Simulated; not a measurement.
# Ba3Cd2Sb4, a composed functional: a self-consistent calculation at fixed positions

Program: an electronic-structure code (development build), plane waves with its own PAW datasets. The cell is strained, with displaced atoms. It was generated, and needn't be a real material.

## Input

Lengths are in Å, energies in eV and positions fractional. Keys for the starting density, mixing and convergence are left out.

```yaml
crystal:
  lattice:
    - [0.064363, 4.800021, -0.111704]
    - [8.751101, -2.282094, -0.050032]
    - [2.945673, 0.201657, -7.080229]
  atoms:
    - { symbol: Ba, position: [0.207575, 0.331232, 0.38665] }
    - { symbol: Ba, position: [0.959309, 0.751677, 0.586895] }
    - { symbol: Ba, position: [0.994142, 0.032354, 0.993157] }
    - { symbol: Cd, position: [0.335567, 0.669376, 0.978236] }
    - { symbol: Cd, position: [0.584943, 0.294503, 0.020528] }
    - { symbol: Sb, position: [0.12187, 0.393012, 0.76026] }
    - { symbol: Sb, position: [0.880092, 0.609204, 0.19171] }
    - { symbol: Sb, position: [0.453655, 0.996104, 0.685635] }
    - { symbol: Sb, position: [0.506983, 0.020458, 0.307058] }
kpoints:
  mp_grid: { grid: [3, 1, 2], shift: [0, 0, 0] }
magnetization:
  spin_polarized: false
scf:
  occupations: { method: fermi_dirac }
hamiltonian:
  pseudopotentials: { kind: paw }
  xc:
    exchange: pbe
    correlation: pbe
    exx: { coeff: 0.328, omega: 0.229 }
basis:
  ecutwfc: 420
```

## Result

The hybrid ran on the mesh above. Its free energy and density were then corrected to a 4×3×3 mesh, by adding the change that a PBE run showed between the two meshes.

- Free energy: -60351.5262 eV per cell, -6705.7251 eV per atom (its zero depends on the PAW datasets)
- Valence electrons: 130
- k-points at the start of the run: 4
- Spin: not polarised

Electrons near each atom are the smooth valence density's integral over a sphere (radii in Å: Ba 1.40, Cd 1.40, Sb 1.40). The spheres may overlap, only waves up to 11 Å⁻¹ are summed, and the values aren't ionic charges.

| Atom | Electrons |
|---|---|
| Ba 1 | 7.40 |
| Ba 2 | 7.41 |
| Ba 3 | 7.47 |
| Cd 4 | 18.83 |
| Cd 5 | 18.80 |
| Sb 6 | 13.24 |
| Sb 7 | 13.27 |
| Sb 8 | 13.21 |
| Sb 9 | 13.31 |

Long-wave Fourier components of the smooth valence density, as its integral over the cell times exp(-iG·r), in electrons:

| h k l | d, Å | Re | Im |
|---|---|---|---|
| 0 1 0 | 8.069 | -4.14 | -3.54 |
| 0 0 1 | 7.039 | 27.3 | 0.09 |
| 0 1 1 | 6.797 | -16.1 | -0.33 |
| 1 0 0 | 4.605 | -15.1 | -12.9 |
| 1 -1 0 | 4.588 | -26.9 | -5.95 |
| 0 1 -1 | 4.497 | -19.3 | -2.06 |
| 0 2 1 | 4.310 | -35.9 | -13.2 |
| 1 0 1 | 4.164 | 6.93 | 4.60 |
| 0 2 0 | 4.034 | 1.28 | -4.80 |
| 1 -1 -1 | 3.969 | 14.8 | 1.07 |
| 0 1 2 | 3.826 | -0.17 | 2.48 |
| 1 -1 1 | 3.729 | -20.9 | -2.16 |
| 1 1 1 | 3.672 | 40.7 | 7.94 |
| 1 0 -1 | 3.603 | -26.0 | -2.85 |

This state isn't known to be the ground state.
